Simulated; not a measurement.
# Au2Lu2, a composed functional: a self-consistent calculation at fixed positions

Program: an electronic-structure code (development build), plane waves with its own PAW datasets. The cell is a known structure type with other elements put in, at an estimated volume. It was generated, and needn't be a real material.

## Input

Lengths are in Å, energies in eV and positions fractional. Keys for the starting density, mixing and convergence are left out.

```yaml
crystal:
  lattice:
    - [0.0, 4.166935, 0.0]
    - [4.166935, 0.0, 0.0]
    - [2.083468, 2.083468, -4.785742]
  atoms:
    - { symbol: Au, position: [0.5, 0.5, 0.0] }
    - { symbol: Au, position: [0.25, 0.75, 0.5] }
    - { symbol: Lu, position: [0.0, 0.0, 0.0] }
    - { symbol: Lu, position: [0.75, 0.25, 0.5] }
kpoints:
  mp_grid: { grid: [5, 5, 4], shift: [0.5, 0.5, 0.0] }
magnetization:
  spin_polarized: false
scf:
  occupations: { method: cold, width: 0.2147 }
  lower_state_search: "off"
hamiltonian:
  pseudopotentials: { kind: paw }
  xc:
    exchange: { pbe: { weight: 1.0, kappa: 0.881, mu: 0.1169 } }
    correlation: { pbe: { weight: 1.0, beta: 0.0776 } }
basis:
  ecutwfc: 420
```

## Result

- Free energy: -55116.1171 eV per cell, -13779.0293 eV per atom (its zero depends on the PAW datasets)
- Energy extrapolated to zero smearing: -55116.1127 eV per cell
- Valence electrons: 88
- k-points at the start of the run: 33
- Spin: not polarised

Electrons near each atom are the smooth valence density's integral over a sphere (radii in Å: Au 1.40, Lu 1.40). The spheres may overlap, only waves up to 11 Å⁻¹ are summed, and the values aren't ionic charges.

| Atom | Electrons |
|---|---|
| Au 1 | 17.89 |
| Au 2 | 17.89 |
| Lu 3 | 22.96 |
| Lu 4 | 22.96 |

Long-wave Fourier components of the smooth valence density, as its integral over the cell times exp(-iG·r), in electrons:

| h k l | d, Å | Re | Im |
|---|---|---|---|
| 0 1 0 | 3.821 | 5.40 | -5.40 |
| 1 0 0 | 3.821 | 5.40 | 5.40 |
| 0 1 1 | 3.821 | 5.40 | 5.40 |
| 1 0 1 | 3.821 | 5.40 | -5.40 |
| 0 1 2 | 2.533 | 5.62 | -5.62 |
| 1 0 -1 | 2.533 | 5.61 | -5.61 |
| 0 1 -1 | 2.533 | 5.61 | 5.61 |
| 1 0 2 | 2.533 | 5.62 | 5.62 |
| 1 -1 -1 | 2.509 | 49.8 | 0.00 |
| 1 1 0 | 2.509 | 49.8 | 0.00 |
| 1 1 2 | 2.509 | 49.8 | 0.00 |
| 1 -1 1 | 2.509 | 49.8 | 0.00 |
| 0 0 2 | 2.393 | 47.7 | 0.00 |
| 0 2 1 | 2.083 | 41.1 | 0.00 |

This state isn't known to be the ground state.
